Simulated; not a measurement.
# F4Zn2Ge2Se8, a composed functional: a self-consistent calculation at fixed positions

Program: an electronic-structure code (development build), plane waves with its own PAW datasets. The cell is a known structure type with other elements put in, then strained and with its atoms displaced. It was generated, and needn't be a real material.

## Input

Lengths are in Å, energies in eV and positions fractional. Keys for the starting density, mixing and convergence are left out.

```yaml
crystal:
  lattice:
    - [6.620003, -0.001464, 0.002209]
    - [-0.001533, 6.923524, 0.003976]
    - [-0.006376, 0.00478, 8.329975]
  atoms:
    - { symbol: F, position: [0.083486, 0.838959, 0.921664] }
    - { symbol: F, position: [0.540892, 0.184134, 0.382782] }
    - { symbol: F, position: [0.521058, 0.695704, 0.112882] }
    - { symbol: F, position: [0.041564, 0.32639, 0.620683] }
    - { symbol: Zn, position: [0.549235, 0.668537, 0.651781] }
    - { symbol: Zn, position: [0.011436, 0.314047, 0.13571] }
    - { symbol: Ge, position: [0.017185, 0.822733, 0.372852] }
    - { symbol: Ge, position: [0.54186, 0.199399, 0.904842] }
    - { symbol: Se, position: [0.676828, 0.342068, 0.662535] }
    - { symbol: Se, position: [0.122755, 0.674585, 0.138105] }
    - { symbol: Se, position: [0.654745, 0.862689, 0.886336] }
    - { symbol: Se, position: [0.152278, 0.151091, 0.39796] }
    - { symbol: Se, position: [0.67573, 0.815663, 0.381913] }
    - { symbol: Se, position: [0.162069, 0.199276, 0.891211] }
    - { symbol: Se, position: [0.17961, 0.66524, 0.614308] }
    - { symbol: Se, position: [0.647363, 0.340531, 0.147775] }
kpoints:
  mp_grid: { grid: [3, 3, 2], shift: [0.0, 0.0, 0.0] }
magnetization:
  spin_polarized: false
scf:
  occupations: { method: fermi_dirac, width: 0.0447 }
  lower_state_search: "off"
hamiltonian:
  pseudopotentials: { kind: paw }
  xc: { exchange: slater, correlation: lda }
basis:
  ecutwfc: 420
```

## Result

- Free energy: -61155.8223 eV per cell, -3822.2389 eV per atom (its zero depends on the PAW datasets)
- Energy extrapolated to zero smearing: -61155.7716 eV per cell
- Valence electrons: 208
- k-points at the start of the run: 10
- Spin: not polarised

Electrons near each atom are the smooth valence density's integral over a sphere (radii in Å: F 0.96, Zn 1.40, Ge 1.40, Se 1.40). The spheres may overlap, only waves up to 11 Å⁻¹ are summed, and the values aren't ionic charges.

| Atom | Electrons |
|---|---|
| F 1 | 6.54 |
| F 2 | 6.52 |
| F 3 | 6.52 |
| F 4 | 6.53 |
| Zn 5 | 11.30 |
| Zn 6 | 11.29 |
| Ge 7 | 13.15 |
| Ge 8 | 13.00 |
| Se 9 | 14.80 |
| Se 10 | 14.84 |
| Se 11 | 14.75 |
| Se 12 | 14.69 |
| Se 13 | 14.85 |
| Se 14 | 14.77 |
| Se 15 | 14.75 |
| Se 16 | 14.80 |

Long-wave Fourier components of the smooth valence density, as its integral over the cell times exp(-iG·r), in electrons:

| h k l | d, Å | Re | Im |
|---|---|---|---|
| 0 0 1 | 8.330 | 3.15 | -2.98 |
| 0 1 0 | 6.923 | -0.63 | -1.45 |
| 1 0 0 | 6.620 | 2.66 | 4.10 |
| 0 1 1 | 5.327 | 7.86 | -18.8 |
| 0 1 -1 | 5.322 | -4.64 | -11.2 |
| 1 0 -1 | 5.184 | -6.25 | 20.4 |
| 1 0 1 | 5.182 | -7.67 | -17.1 |
| 1 -1 0 | 4.786 | 0.49 | -4.63 |
| 1 1 0 | 4.784 | 3.02 | 2.11 |
| 0 0 2 | 4.165 | 3.88 | 2.96 |
| 1 -1 -1 | 4.152 | -0.39 | 1.67 |
| 1 1 1 | 4.149 | 1.26 | 3.97 |
| 1 -1 1 | 4.148 | -18.2 | -3.02 |
| 1 1 -1 | 4.147 | -10.1 | 3.97 |

This state isn't known to be the ground state.
